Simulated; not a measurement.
# P4Si2Mg2S, PBE: a self-consistent calculation at fixed positions

Program: an electronic-structure code (development build), plane waves with its own PAW datasets. The cell is a crystal's, with a point defect. It was generated, and needn't be a real material.

## Input

Lengths are in Å, energies in eV and positions fractional. Keys for the starting density, mixing and convergence are left out.

```yaml
crystal:
  lattice:
    - [-0.00405, 6.11761, -0.016658]
    - [6.10536, -0.00405, -0.002216]
    - [3.052608, 3.07146, -5.389241]
  atoms:
    - { symbol: P, position: [0.701024, 0.117304, 0.283921] }
    - { symbol: P, position: [0.864769, 0.92551, 0.760634] }
    - { symbol: P, position: [0.06403, 0.610011, 0.291254] }
    - { symbol: P, position: [0.397097, 0.313421, 0.715274] }
    - { symbol: Si, position: [0.99205, 0.989806, 0.012588] }
    - { symbol: Si, position: [0.672915, 0.298598, 0.460264] }
    - { symbol: Mg, position: [0.341689, 0.727073, 0.492645] }
    - { symbol: Mg, position: [0.498367, 0.519154, 0.963691] }
    - { symbol: S, position: [0.820735, 0.749977, 0.432878] }
kpoints:
  mp_grid: { grid: [4, 4, 4], shift: [0.0, 0.0, 0.5] }
magnetization:
  spin_polarized: false
scf:
  occupations: { method: fermi_dirac }
  lower_state_search: "off"
hamiltonian:
  pseudopotentials: { kind: paw }
  xc: pbe
basis:
  ecutwfc: 420
```

## Result

- Free energy: -9038.5340 eV per cell, -1004.2816 eV per atom (its zero depends on the PAW datasets)
- Energy extrapolated to zero smearing: -9038.4796 eV per cell
- Valence electrons: 54
- k-points at the start of the run: 32
- Spin: not polarised

Electrons near each atom are the smooth valence density's integral over a sphere (radii in Å: P 1.39, Si 1.40, Mg 1.40, S 1.32). The spheres may overlap, only waves up to 11 Å⁻¹ are summed, and the values aren't ionic charges.

| Atom | Electrons |
|---|---|
| P 1 | 5.00 |
| P 2 | 4.26 |
| P 3 | 5.13 |
| P 4 | 4.98 |
| Si 5 | 3.42 |
| Si 6 | 4.26 |
| Mg 7 | 8.89 |
| Mg 8 | 8.70 |
| S 9 | 6.03 |

Long-wave Fourier components of the smooth valence density, as its integral over the cell times exp(-iG·r), in electrons:

| h k l | d, Å | Re | Im |
|---|---|---|---|
| 0 0 1 | 5.380 | -6.70 | -0.95 |
| 1 0 1 | 5.330 | 1.90 | -3.41 |
| 0 1 1 | 5.312 | -0.13 | -8.09 |
| 0 1 0 | 5.308 | -6.15 | 9.88 |
| 1 0 0 | 5.306 | -8.19 | 1.99 |
| 1 -1 0 | 4.324 | 6.12 | 3.33 |
| 1 1 1 | 4.319 | 4.27 | 1.43 |
| 1 -1 1 | 3.376 | 13.0 | 7.40 |
| 1 1 2 | 3.375 | 12.2 | -8.03 |
| 1 -1 -1 | 3.365 | 12.9 | -10.6 |
| 1 1 0 | 3.361 | 13.8 | 6.22 |
| 1 0 2 | 3.101 | -12.6 | -6.49 |
| 0 1 2 | 3.093 | -11.1 | 6.63 |
| 0 1 -1 | 3.091 | -5.83 | -6.41 |

This state isn't known to be the ground state.
